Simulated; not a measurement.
# F6CoSn, r2SCAN with spin-orbit coupling: a self-consistent calculation at fixed positions

Program: an electronic-structure code (development build), plane waves with its own PAW datasets. The cell is strained, with displaced atoms. It was generated, and needn't be a real material.

## Input

Lengths are in Å, energies in eV and positions fractional. Keys for the starting density, mixing and convergence are left out.

```yaml
crystal:
  lattice:
    - [5.278874, -0.078472, 0.129207]
    - [-2.707396, 4.557508, -0.10578]
    - [0.160463, -3.054553, 4.684146]
  atoms:
    - { symbol: F, position: [0.43413, 0.229209, 0.266413] }
    - { symbol: F, position: [0.073939, 0.49271, 0.271914] }
    - { symbol: F, position: [0.834132, 0.856223, 0.25391] }
    - { symbol: F, position: [0.570616, 0.786555, 0.730365] }
    - { symbol: F, position: [0.944944, 0.501183, 0.746791] }
    - { symbol: F, position: [0.177709, 0.156914, 0.746117] }
    - { symbol: Co, position: [0.493459, 0.998934, 0.482208], spin: 3, spin_axis: [0.02868, -0.546, 0.83729] }
    - { symbol: Sn, position: [0.970567, 0.953662, 0.973334] }
kpoints:
  mp_grid: { grid: [4, 5, 4], shift: [0.5, 0.5, 0.5] }
magnetization:
  noncollinear: true
  spin_orbit: true
scf:
  occupations: { method: fermi_dirac }
hamiltonian:
  pseudopotentials: { kind: paw_fr }
  xc: r2scan
basis:
  ecutwfc: 500
```

## Result

- Free energy: -16017.5399 eV per cell, -2002.1925 eV per atom (its zero depends on the PAW datasets)
- Energy extrapolated to zero smearing: -16017.5399 eV per cell
- Valence electrons: 73
- k-points at the start of the run: 80
- Spin: spinor wavefunctions
- Total spin moment of the cell: about (0.1, -1.6, 2.5) μB

Electrons near each atom are the smooth valence density's integral over a sphere (radii in Å: F 0.96, Co 1.39, Sn 1.40). The spheres may overlap, only waves up to 11 Å⁻¹ are summed, and the values aren't ionic charges. The spin moments are the program's own, under a smooth weight round each atom that overlaps its neighbours', so an atom can show some of a neighbour's spin and they needn't add up to the total.

| Atom | Electrons | Spin moment (x, y, z), μB |
|---|---|---|
| F 1 | 6.67 | 0.00, -0.04, 0.06 |
| F 2 | 6.69 | 0.00, -0.05, 0.08 |
| F 3 | 6.75 | 0.00, -0.02, 0.03 |
| F 4 | 6.69 | 0.00, -0.02, 0.03 |
| F 5 | 6.72 | 0.00, -0.04, 0.06 |
| F 6 | 6.71 | 0.00, -0.02, 0.03 |
| Co 7 | 15.58 | 0.08, -1.46, 2.24 |
| Sn 8 | 12.48 | 0.00, 0.00, 0.00 |

Long-wave Fourier components of the smooth valence density, as the integral over the cell of the density times exp(-iG·r), in electrons:

| h k l | d, Å | Re | Im |
|---|---|---|---|
| 0 0 1 | 4.652 | -6.83 | 0.10 |
| 1 0 0 | 4.322 | 1.81 | 0.47 |
| 0 1 -1 | 4.319 | -1.01 | 2.47 |
| 1 -1 0 | 4.314 | 0.05 | -0.50 |
| 1 -1 1 | 3.942 | 18.1 | 1.25 |
| 0 1 0 | 3.762 | 19.5 | 2.08 |
| 1 0 -1 | 3.724 | 22.0 | -0.53 |
| 1 0 1 | 2.802 | 19.9 | 4.72 |
| 0 1 -2 | 2.784 | 19.4 | -0.98 |
| 1 -1 -1 | 2.716 | 23.3 | -2.62 |
| 1 -2 1 | 2.648 | 5.35 | 0.41 |
| 2 -1 0 | 2.636 | 9.18 | 2.13 |
| 1 1 -1 | 2.582 | -1.19 | 2.61 |
| 1 -1 2 | 2.444 | -6.27 | -2.94 |

This state isn't known to be the ground state.
